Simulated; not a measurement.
# LuS2Rb, PBE with spin-orbit coupling: a self-consistent calculation at fixed positions

Program: an electronic-structure code (development build), plane waves with its own PAW datasets. The cell matches entry 4030790 of the Crystallography Open Database, at 1.008 times its volume per atom.

## Input

Lengths are in Å, energies in eV and positions fractional. Keys for the starting density, mixing and convergence are left out.

```yaml
crystal:
  lattice:
    - [2.000581, 3.4651, 0.0]
    - [-2.000581, 3.4651, 0.0]
    - [0.0, -2.310067, 7.632052]
  atoms:
    - { symbol: Lu, position: [0.5, 0.5, 0.5] }
    - { symbol: S, position: [0.2303, 0.2303, 0.6909] }
    - { symbol: S, position: [0.7697, 0.7697, 0.3091] }
    - { symbol: Rb, position: [0.0, 0.0, 0.0] }
kpoints:
  mp_grid: { grid: [5, 5, 3], shift: [0.5, 0.5, 0.5] }
magnetization:
  noncollinear: true
  spin_orbit: true
scf:
  occupations: { method: gaussian, width: 0.0184 }
hamiltonian:
  pseudopotentials: { kind: paw_fr }
  xc: pbe
basis:
  ecutwfc: 420
```

## Result

- Free energy: -19828.8418 eV per cell, -4957.2104 eV per atom (its zero depends on the PAW datasets)
- Energy extrapolated to zero smearing: -19828.8418 eV per cell
- Valence electrons: 46
- k-points at the start of the run: 24
- Spin: spinor wavefunctions, with every site's spin moment under 0.01 μB

Electrons near each atom are the smooth valence density's integral over a sphere (radii in Å: Lu 1.40, S 1.32, Rb 1.40). The spheres may overlap, only waves up to 11 Å⁻¹ are summed, and the values aren't ionic charges.

| Atom | Electrons |
|---|---|
| Lu 1 | 22.78 |
| S 2 | 5.40 |
| S 3 | 5.40 |
| Rb 4 | 7.49 |

Long-wave Fourier components of the smooth valence density, as its integral over the cell times exp(-iG·r), in electrons:

| h k l | d, Å | Re | Im |
|---|---|---|---|
| 0 0 1 | 7.632 | -19.4 | 0.00 |
| 0 0 2 | 3.816 | 19.1 | 0.00 |
| 1 1 -1 | 3.426 | -12.7 | 0.00 |
| 0 1 0 | 3.426 | -12.7 | 0.00 |
| 1 0 0 | 3.426 | -12.7 | 0.00 |
| 0 1 -1 | 3.317 | 16.7 | 0.00 |
| 1 0 -1 | 3.317 | 16.7 | 0.00 |
| 1 1 0 | 3.317 | 16.7 | 0.00 |
| 0 1 1 | 2.964 | 25.8 | 0.00 |
| 1 0 1 | 2.964 | 25.8 | 0.00 |
| 1 1 -2 | 2.964 | 25.8 | 0.00 |
| 0 1 -2 | 2.763 | -9.95 | 0.00 |
| 1 0 -2 | 2.763 | -9.95 | 0.00 |
| 1 1 1 | 2.763 | -9.95 | 0.00 |

This state isn't known to be the ground state.
